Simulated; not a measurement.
# Se4Pr2Rb2, a composed functional +U: a self-consistent calculation at fixed positions

Program: an electronic-structure code (development build), plane waves with its own PAW datasets. The cell is strained, with displaced atoms. It was generated, and needn't be a real material.

## Input

Lengths are in Å, energies in eV and positions fractional. Keys for the starting density, mixing and convergence are left out.

```yaml
crystal:
  lattice:
    - [6.734378, 4.087839, -0.116739]
    - [-2.039494, 3.732251, -0.049984]
    - [-2.202612, 1.045346, 7.679334]
  atoms:
    - { symbol: Se, position: [0.106919, 0.72232, 0.707264] }
    - { symbol: Se, position: [0.637, 0.166301, 0.726081] }
    - { symbol: Se, position: [0.356101, 0.790034, 0.375536] }
    - { symbol: Se, position: [0.913586, 0.382757, 0.284432] }
    - { symbol: Pr, position: [0.184161, 0.297954, 0.545775] }
    - { symbol: Pr, position: [0.743639, 0.682532, 0.495998] }
    - { symbol: Rb, position: [0.962401, 0.993293, 0.952974] }
    - { symbol: Rb, position: [0.488102, 0.559749, 0.991616] }
kpoints:
  mp_grid: { grid: [3, 5, 3], shift: [0.5, 0.0, 0.0] }
magnetization:
  spin_polarized: false
scf:
  occupations: { method: fermi_dirac, width: 0.0612 }
hamiltonian:
  pseudopotentials: { kind: paw }
  xc: { exchange: pbe, correlation: none }
  hubbard:
    projectors: all-electron-ortho-atomic
    sites: [{ species: Pr, l: f, u_eff: 2.74 }]
basis:
  ecutwfc: 420
```

## Result

- Free energy: -41827.1430 eV per cell, -5228.3929 eV per atom (its zero depends on the PAW datasets)
- Energy extrapolated to zero smearing: -41827.1430 eV per cell
- Valence electrons: 108
- k-points at the start of the run: 23
- Spin: not polarised

Electrons near each atom are the smooth valence density's integral over a sphere (radii in Å: Se 1.40, Pr 1.40, Rb 1.40). The spheres may overlap, only waves up to 11 Å⁻¹ are summed, and the values aren't ionic charges.

| Atom | Electrons |
|---|---|
| Se 1 | 15.38 |
| Se 2 | 15.14 |
| Se 3 | 15.07 |
| Se 4 | 15.16 |
| Pr 5 | 10.62 |
| Pr 6 | 10.34 |
| Rb 7 | 7.54 |
| Rb 8 | 7.46 |

Eigenvalues of the Hubbard occupation matrices (for one spin):

- Pr 5 4f: 0.01 0.02 0.02 0.03 0.04 0.06 0.99
- Pr 6 4f: 0.01 0.01 0.01 0.03 0.03 0.04 0.99

Long-wave Fourier components of the smooth valence density, as its integral over the cell times exp(-iG·r), in electrons:

| h k l | d, Å | Re | Im |
|---|---|---|---|
| 1 0 0 | 7.717 | 9.37 | 0.10 |
| 0 0 1 | 7.681 | -26.8 | 9.56 |
| 1 0 -1 | 6.074 | -1.18 | 8.62 |
| 1 0 1 | 4.976 | -2.22 | 5.37 |
| 0 1 0 | 4.118 | -7.36 | 7.38 |
| 0 1 1 | 4.071 | 6.33 | 5.80 |
| 2 0 0 | 3.858 | 1.59 | -4.21 |
| 0 0 2 | 3.840 | -10.8 | 7.56 |
| 1 1 0 | 3.780 | 10.6 | -3.31 |
| 2 0 -1 | 3.757 | -22.1 | 5.25 |
| 1 0 -2 | 3.745 | -10.3 | -0.88 |
| 1 -1 -1 | 3.621 | -1.31 | -2.02 |
| 1 1 1 | 3.580 | -24.4 | 16.2 |
| 1 -1 0 | 3.502 | -22.9 | 2.02 |

This state isn't known to be the ground state.
